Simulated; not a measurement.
# U10Ge6, r2SCAN: a self-consistent calculation at fixed positions

Program: an electronic-structure code (development build), plane waves with its own PAW datasets. The cell matches entry 1538684 of the Crystallography Open Database, at 1.038 times its volume per atom.

## Input

Lengths are in Å, energies in eV and positions fractional. Keys for the starting density, mixing and convergence are left out.

```yaml
crystal:
  lattice:
    - [8.68313607, 0.0, 0.0]
    - [-4.34156803, 7.51981653, 0.0]
    - [0.0, 0.0, 5.86164834]
  atoms:
    - { symbol: U, position: [0.24, 0.0, 0.25] }
    - { symbol: U, position: [0.24, 0.24, 0.75] }
    - { symbol: U, position: [0.0, 0.24, 0.25] }
    - { symbol: U, position: [0.76, 0.0, 0.75] }
    - { symbol: U, position: [0.76, 0.76, 0.25] }
    - { symbol: U, position: [0.0, 0.76, 0.75] }
    - { symbol: U, position: [0.3333, 0.6667, 0.0] }
    - { symbol: U, position: [0.6666, 0.3333, 0.5] }
    - { symbol: U, position: [0.6667, 0.3333, 0.0] }
    - { symbol: U, position: [0.3334, 0.6667, 0.5] }
    - { symbol: Ge, position: [0.62, 0.0, 0.25] }
    - { symbol: Ge, position: [0.62, 0.62, 0.75] }
    - { symbol: Ge, position: [0.0, 0.62, 0.25] }
    - { symbol: Ge, position: [0.38, 0.0, 0.75] }
    - { symbol: Ge, position: [0.38, 0.38, 0.25] }
    - { symbol: Ge, position: [0.0, 0.38, 0.75] }
kpoints:
  mp_grid: { grid: [3, 3, 3], shift: [0.0, 0.0, 0.5] }
magnetization:
  spin_polarized: false
scf:
  occupations: { method: fermi_dirac }
  lower_state_search: standard
hamiltonian:
  pseudopotentials: { kind: paw }
  xc: r2scan
basis:
  ecutwfc: 500
```

## Result

- Free energy: -166806.0554 eV per cell, -10425.3785 eV per atom (its zero depends on the PAW datasets)
- Energy extrapolated to zero smearing: -166805.1991 eV per cell
- Valence electrons: 224
- k-points at the start of the run: 10
- Spin: not polarised

Electrons near each atom are the smooth valence density's integral over a sphere (radii in Å: U 1.40, Ge 1.40). The spheres may overlap, only waves up to 11 Å⁻¹ are summed, and the values aren't ionic charges.

| Atom | Electrons |
|---|---|
| U 1 | 10.84 |
| U 2 | 10.84 |
| U 3 | 10.84 |
| U 4 | 10.84 |
| U 5 | 10.84 |
| U 6 | 10.84 |
| U 7 | 11.01 |
| U 8 | 11.01 |
| U 9 | 11.01 |
| U 10 | 11.01 |
| Ge 11 | 13.15 |
| Ge 12 | 13.15 |
| Ge 13 | 13.15 |
| Ge 14 | 13.15 |
| Ge 15 | 13.15 |
| Ge 16 | 13.15 |

Long-wave Fourier components of the smooth valence density, as the integral over the cell of the density times exp(-iG·r), in electrons:

| h k l | d, Å | Re | Im |
|---|---|---|---|
| 0 1 0 | 7.520 | -9.05 | 0.00 |
| 1 0 0 | 7.520 | -9.05 | 0.00 |
| 1 -1 0 | 7.520 | -9.05 | 0.00 |
| 1 1 0 | 4.342 | -12.3 | 0.00 |
| 1 -2 0 | 4.342 | -12.3 | 0.00 |
| 2 -1 0 | 4.342 | -12.3 | 0.00 |
| 0 2 0 | 3.760 | -5.33 | 0.00 |
| 2 0 0 | 3.760 | -5.31 | 0.00 |
| 2 -2 0 | 3.760 | -5.31 | 0.00 |
| 1 1 1 | 3.489 | 24.8 | 0.00 |
| 1 1 -1 | 3.489 | -24.8 | 0.00 |
| 1 -2 1 | 3.489 | 24.8 | 0.00 |
| 1 -2 -1 | 3.489 | -24.8 | 0.00 |
| 2 -1 1 | 3.489 | -24.8 | 0.00 |

This state isn't known to be the ground state.
